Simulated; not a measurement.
# O6Ba2B2Ca, r2SCAN: a self-consistent calculation at fixed positions

Program: an electronic-structure code (development build), plane waves with its own PAW datasets. The cell is strained, with displaced atoms. It was generated, and needn't be a real material.

## Input

Lengths are in Å, energies in eV and positions fractional. Keys for the starting density, mixing and convergence are left out.

```yaml
crystal:
  lattice:
    - [-0.027244, 5.57581, -0.156733]
    - [4.811712, -2.81207, -0.079827]
    - [-1.3802, 2.962565, -5.691951]
  atoms:
    - { symbol: O, position: [0.276004, 0.382713, 0.825955] }
    - { symbol: O, position: [0.725295, 0.622976, 0.180931] }
    - { symbol: Ba, position: [0.20372, 0.748156, 0.323776] }
    - { symbol: Ba, position: [0.791949, 0.262725, 0.682207] }
    - { symbol: O, position: [0.30066, 0.761042, 0.728719] }
    - { symbol: O, position: [0.263621, 0.234015, 0.270243] }
    - { symbol: O, position: [0.704703, 0.240077, 0.280294] }
    - { symbol: O, position: [0.743887, 0.765051, 0.724325] }
    - { symbol: B, position: [0.431567, 0.62365, 0.750447] }
    - { symbol: B, position: [0.558372, 0.368496, 0.243897] }
    - { symbol: Ca, position: [0.998656, 0.997167, 0.997184] }
kpoints:
  mp_grid: { grid: [4, 4, 3], shift: [0.0, 0.0, 0.5] }
magnetization:
  spin_polarized: false
scf:
  occupations: { method: methfessel_paxton, width: 0.2988 }
  lower_state_search: "off"
hamiltonian:
  pseudopotentials: { kind: paw }
  xc: r2scan
basis:
  ecutwfc: 500
```

## Result

- Free energy: -17493.2728 eV per cell, -1590.2975 eV per atom (its zero depends on the PAW datasets)
- Energy extrapolated to zero smearing: -17493.2728 eV per cell
- Valence electrons: 72
- k-points at the start of the run: 26
- Spin: not polarised

Electrons near each atom are the smooth valence density's integral over a sphere (radii in Å: O 0.95, Ba 1.40, B 1.15, Ca 1.40). The spheres may overlap, only waves up to 11 Å⁻¹ are summed, and the values aren't ionic charges.

| Atom | Electrons |
|---|---|
| O 1 | 5.94 |
| O 2 | 5.91 |
| Ba 3 | 7.38 |
| Ba 4 | 7.37 |
| O 5 | 5.90 |
| O 6 | 5.90 |
| O 7 | 5.83 |
| O 8 | 5.84 |
| B 9 | 5.35 |
| B 10 | 5.21 |
| Ca 11 | 8.66 |

Long-wave Fourier components of the smooth valence density, as the integral over the cell of the density times exp(-iG·r), in electrons:

| h k l | d, Å | Re | Im |
|---|---|---|---|
| 0 0 1 | 5.649 | 3.68 | 0.16 |
| 0 1 0 | 4.699 | -2.01 | 0.25 |
| 1 -1 1 | 4.671 | 0.28 | 0.17 |
| 1 0 0 | 4.504 | 1.57 | 0.11 |
| 1 0 1 | 4.332 | 6.32 | -0.33 |
| 1 -1 0 | 4.181 | 6.32 | -0.59 |
| 0 1 -1 | 4.041 | 10.6 | 0.23 |
| 0 1 1 | 3.297 | -4.96 | -0.26 |
| 1 -1 2 | 3.209 | 2.75 | -0.30 |
| 1 0 -1 | 3.043 | 2.22 | -0.54 |
| 1 0 2 | 2.887 | 22.0 | -0.03 |
| 0 0 2 | 2.824 | -22.8 | 0.69 |
| 1 -2 1 | 2.785 | 7.40 | 0.50 |
| 2 -1 1 | 2.784 | 5.48 | 1.12 |

This state isn't known to be the ground state.
